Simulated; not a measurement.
# Rb, PBE: a self-consistent calculation at fixed positions

Program: an electronic-structure code (development build), plane waves with its own PAW datasets. The system is an isolated atom, molecule or cluster in a periodic box.

## Input

Lengths are in Å, energies in eV and positions fractional. Keys for the starting density, mixing and convergence are left out.

```yaml
crystal:
  lattice:
    - [8.163039, 0.0, 0.0]
    - [0.0, 8.153555, 0.0]
    - [0.0, 0.0, 7.056495]
  atoms:
    - { symbol: Rb, position: [0.723289, 0.643175, 0.295111] }
kpoints:
  mp_grid: { grid: [1, 1, 1], shift: [0.0, 0.0, 0.0] }
magnetization:
  spin_polarized: false
scf:
  occupations: { method: fermi_dirac }
  lower_state_search: "off"
hamiltonian:
  pseudopotentials: { kind: paw }
  xc: pbe
basis:
  ecutwfc: 420
```

## Result

- Free energy: -3267.0757 eV per cell, -3267.0757 eV per atom (its zero depends on the PAW datasets)
- Energy extrapolated to zero smearing: -3267.0064 eV per cell
- Valence electrons: 9
- k-points at the start of the run: 1
- Spin: not polarised

Electrons near each atom are the smooth valence density's integral over a sphere (radii in Å: Rb 1.40). The spheres may overlap, only waves up to 11 Å⁻¹ are summed, and the values aren't ionic charges.

| Atom | Electrons |
|---|---|
| Rb 1 | 7.41 |

Long-wave Fourier components of the smooth valence density, as its integral over the cell times exp(-iG·r), in electrons:

| h k l | d, Å | Re | Im |
|---|---|---|---|
| 1 0 0 | 8.163 | -1.28 | 7.54 |
| 0 1 0 | 8.154 | -4.76 | 5.99 |
| 0 0 1 | 7.056 | -2.03 | -6.97 |
| 1 1 0 | 5.769 | -4.56 | -5.07 |
| 1 -1 0 | 5.769 | 5.98 | -3.29 |
| 1 0 1 | 5.338 | 6.51 | -0.76 |
| 1 0 -1 | 5.338 | -5.90 | -2.86 |
| 0 1 1 | 5.336 | 6.07 | 2.48 |
| 0 1 -1 | 5.336 | -3.79 | -5.35 |
| 1 1 1 | 4.466 | -3.15 | 5.07 |
| 1 1 -1 | 4.466 | 5.38 | -2.59 |
| 1 -1 1 | 4.466 | -4.23 | -4.22 |
| 1 -1 -1 | 4.466 | 1.30 | 5.83 |
| 2 0 0 | 4.082 | -5.35 | -1.87 |

This state isn't known to be the ground state.
